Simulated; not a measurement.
# Sr4H8, PBE: a self-consistent calculation at fixed positions

Program: an electronic-structure code (development build), plane waves with its own PAW datasets. The cell is strained, with displaced atoms. It was generated, and needn't be a real material.

## Input

Lengths are in Å, energies in eV and positions fractional. Keys for the starting density, mixing and convergence are left out.

```yaml
crystal:
  lattice:
    - [6.706123, -0.058586, -0.090957]
    - [-0.035524, 3.751937, 0.102461]
    - [-0.104427, 0.194003, 7.388513]
  atoms:
    - { symbol: Sr, position: [0.248179, 0.224655, 0.896309] }
    - { symbol: Sr, position: [0.256269, 0.705464, 0.386137] }
    - { symbol: Sr, position: [0.755441, 0.283995, 0.614791] }
    - { symbol: Sr, position: [0.725165, 0.758714, 0.105841] }
    - { symbol: H, position: [0.613789, 0.240752, 0.958497] }
    - { symbol: H, position: [0.895669, 0.736109, 0.407694] }
    - { symbol: H, position: [0.111691, 0.278728, 0.601999] }
    - { symbol: H, position: [0.352591, 0.732736, 0.07763] }
    - { symbol: H, position: [0.037412, 0.227111, 0.170205] }
    - { symbol: H, position: [0.436691, 0.780205, 0.647384] }
    - { symbol: H, position: [0.527046, 0.241834, 0.352947] }
    - { symbol: H, position: [0.982056, 0.748101, 0.838303] }
kpoints:
  mp_grid: { grid: [3, 5, 3], shift: [0.5, 0.5, 0.5] }
magnetization:
  spin_polarized: false
scf:
  occupations: { method: fermi_dirac }
  lower_state_search: "off"
hamiltonian:
  pseudopotentials: { kind: paw }
  xc: pbe
basis:
  ecutwfc: 420
```

## Result

- Free energy: -14309.4699 eV per cell, -1192.4558 eV per atom (its zero depends on the PAW datasets)
- Energy extrapolated to zero smearing: -14309.4699 eV per cell
- Valence electrons: 48
- k-points at the start of the run: 23
- Spin: not polarised

Electrons near each atom are the smooth valence density's integral over a sphere (radii in Å: Sr 1.40, H 0.66). The spheres may overlap, only waves up to 11 Å⁻¹ are summed, and the values aren't ionic charges.

| Atom | Electrons |
|---|---|
| Sr 1 | 8.05 |
| Sr 2 | 8.05 |
| Sr 3 | 8.00 |
| Sr 4 | 8.05 |
| H 5 | 0.68 |
| H 6 | 0.65 |
| H 7 | 0.66 |
| H 8 | 0.68 |
| H 9 | 0.61 |
| H 10 | 0.63 |
| H 11 | 0.63 |
| H 12 | 0.62 |

Long-wave Fourier components of the smooth valence density, as the integral over the cell of the density times exp(-iG·r), in electrons:

| h k l | d, Å | Re | Im |
|---|---|---|---|
| 0 0 1 | 7.378 | 0.67 | -0.27 |
| 1 0 0 | 6.703 | -0.90 | -0.69 |
| 1 0 -1 | 5.029 | -0.89 | -1.32 |
| 1 0 1 | 4.896 | -1.58 | 1.12 |
| 0 1 0 | 3.748 | -1.58 | -0.03 |
| 0 0 2 | 3.689 | 5.07 | -0.38 |
| 0 1 1 | 3.415 | 15.1 | 0.52 |
| 2 0 0 | 3.352 | -17.3 | -0.87 |
| 1 -1 0 | 3.295 | -0.43 | 0.83 |
| 0 1 -1 | 3.272 | -8.76 | -0.55 |
| 1 0 -2 | 3.269 | -18.2 | -0.47 |
| 1 1 0 | 3.248 | -0.10 | -1.07 |
| 1 0 2 | 3.196 | 15.9 | 0.61 |
| 2 0 -1 | 3.083 | -0.26 | -2.03 |

This state isn't known to be the ground state.
